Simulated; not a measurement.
# Ba3P3Na3, PBE: a self-consistent calculation at fixed positions

Program: an electronic-structure code (development build), plane waves with its own PAW datasets. The cell is disordered. It was generated, and needn't be a real material.

## Input

Lengths are in Å, energies in eV and positions fractional. Keys for the starting density, mixing and convergence are left out.

```yaml
crystal:
  lattice:
    - [6.978019, 0.802296, -0.122184]
    - [-0.271752, 6.767633, 0.61848]
    - [-0.736513, 0.130741, 6.069027]
  atoms:
    - { symbol: Ba, position: [0.683543, 0.325615, 0.019674] }
    - { symbol: Ba, position: [0.780298, 0.847956, 0.462153] }
    - { symbol: Ba, position: [0.049713, 0.834488, 0.999441] }
    - { symbol: P, position: [0.204758, 0.501886, 0.75681] }
    - { symbol: P, position: [0.444291, 0.971802, 0.101556] }
    - { symbol: Na, position: [0.17618, 0.279101, 0.156922] }
    - { symbol: Na, position: [0.32617, 0.125225, 0.659596] }
    - { symbol: Na, position: [0.393889, 0.589198, 0.399843] }
    - { symbol: P, position: [0.682991, 0.282062, 0.526338] }
kpoints:
  mp_grid: { grid: [3, 3, 3], shift: [0.5, 0.5, 0.0] }
magnetization:
  spin_polarized: false
scf:
  occupations: { method: fermi_dirac }
  lower_state_search: "off"
hamiltonian:
  pseudopotentials: { kind: paw }
  xc: pbe
basis:
  ecutwfc: 420
```

## Result

- Free energy: -24577.0670 eV per cell, -2730.7852 eV per atom (its zero depends on the PAW datasets)
- Energy extrapolated to zero smearing: -24577.0081 eV per cell
- Valence electrons: 72
- k-points at the start of the run: 14
- Spin: not polarised

Electrons near each atom are the smooth valence density's integral over a sphere (radii in Å: Ba 1.40, P 1.39, Na 1.40). The spheres may overlap, only waves up to 11 Å⁻¹ are summed, and the values aren't ionic charges.

| Atom | Electrons |
|---|---|
| Ba 1 | 7.41 |
| Ba 2 | 7.41 |
| Ba 3 | 7.44 |
| P 4 | 4.22 |
| P 5 | 4.38 |
| Na 6 | 8.35 |
| Na 7 | 8.33 |
| Na 8 | 8.36 |
| P 9 | 4.31 |

Long-wave Fourier components of the smooth valence density, as the integral over the cell of the density times exp(-iG·r), in electrons:

| h k l | d, Å | Re | Im |
|---|---|---|---|
| 1 0 0 | 6.933 | -5.65 | -9.16 |
| 0 1 0 | 6.728 | 1.19 | -7.00 |
| 0 0 1 | 6.010 | 0.38 | -4.82 |
| 1 1 0 | 5.060 | -0.89 | 7.42 |
| 1 0 -1 | 4.905 | 8.06 | -3.74 |
| 0 1 1 | 4.796 | 3.97 | -2.36 |
| 1 -1 0 | 4.626 | 6.38 | -2.83 |
| 1 0 1 | 4.248 | 10.5 | -1.95 |
| 0 1 -1 | 4.223 | -0.14 | -8.82 |
| 1 -1 -1 | 4.043 | -17.6 | -4.42 |
| 1 1 -1 | 3.889 | 3.69 | 0.17 |
| 1 1 1 | 3.853 | -1.16 | -5.60 |
| 2 0 0 | 3.467 | -11.8 | 1.34 |
| 1 -1 1 | 3.378 | 5.43 | -11.7 |

This state isn't known to be the ground state.
